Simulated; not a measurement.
# F6KRb2Bi, r2SCAN: a self-consistent calculation at fixed positions

Program: an electronic-structure code (development build), plane waves with its own PAW datasets. The cell is strained, with displaced atoms. It was generated, and needn't be a real material.

## Input

Lengths are in Å, energies in eV and positions fractional. Keys for the starting density, mixing and convergence are left out.

```yaml
crystal:
  lattice:
    - [-0.03875, 4.741104, 4.684344]
    - [4.707522, -0.075601, 4.721195]
    - [4.703765, 4.774198, -0.071845]
  atoms:
    - { symbol: F, position: [0.763463, 0.221901, 0.247779] }
    - { symbol: F, position: [0.251616, 0.738305, 0.224623] }
    - { symbol: F, position: [0.26507, 0.751478, 0.772748] }
    - { symbol: F, position: [0.811876, 0.211288, 0.754765] }
    - { symbol: F, position: [0.226727, 0.214895, 0.789505] }
    - { symbol: F, position: [0.723413, 0.770497, 0.272351] }
    - { symbol: K, position: [0.508042, 0.500079, 0.476391] }
    - { symbol: Rb, position: [0.262161, 0.236844, 0.241526] }
    - { symbol: Rb, position: [0.765215, 0.745588, 0.723802] }
    - { symbol: Bi, position: [0.964194, 0.001181, 0.025124] }
kpoints:
  mp_grid: { grid: [4, 3, 3], shift: [0.0, 0.5, 0.0] }
magnetization:
  spin_polarized: false
scf:
  occupations: { method: fermi_dirac, width: 0.0173 }
  lower_state_search: "off"
hamiltonian:
  pseudopotentials: { kind: paw }
  xc: r2scan
basis:
  ecutwfc: 500
```

## Result

- Free energy: -25378.0109 eV per cell, -2537.8011 eV per atom (its zero depends on the PAW datasets)
- Energy extrapolated to zero smearing: -25378.0109 eV per cell
- Valence electrons: 84
- k-points at the start of the run: 19
- Spin: not polarised

Electrons near each atom are the smooth valence density's integral over a sphere (radii in Å: F 0.96, K 1.40, Rb 1.40, Bi 1.40). The spheres may overlap, only waves up to 11 Å⁻¹ are summed, and the values aren't ionic charges.

| Atom | Electrons |
|---|---|
| F 1 | 6.76 |
| F 2 | 6.71 |
| F 3 | 6.69 |
| F 4 | 6.75 |
| F 5 | 6.70 |
| F 6 | 6.73 |
| K 7 | 7.94 |
| Rb 8 | 7.43 |
| Rb 9 | 7.42 |
| Bi 10 | 12.74 |

Long-wave Fourier components of the smooth valence density, as its integral over the cell times exp(-iG·r), in electrons:

| h k l | d, Å | Re | Im |
|---|---|---|---|
| 0 1 0 | 5.532 | 9.49 | 0.49 |
| 0 0 1 | 5.527 | 6.63 | -3.08 |
| 1 0 0 | 5.476 | 6.49 | 2.24 |
| 1 1 1 | 5.417 | 11.1 | -0.07 |
| 1 0 1 | 4.794 | 18.8 | 0.24 |
| 1 1 0 | 4.738 | 18.4 | -0.81 |
| 0 1 1 | 4.725 | 17.9 | -2.08 |
| 0 1 -1 | 3.409 | 12.8 | -2.06 |
| 1 -1 0 | 3.381 | 12.9 | 7.65 |
| 1 0 -1 | 3.358 | 11.4 | -6.51 |
| 1 1 2 | 3.350 | 12.4 | 0.61 |
| 1 2 1 | 3.333 | 12.4 | 3.67 |
| 2 1 1 | 3.332 | 12.5 | 0.74 |
| 1 -1 1 | 2.908 | 1.00 | 0.99 |

This state isn't known to be the ground state.
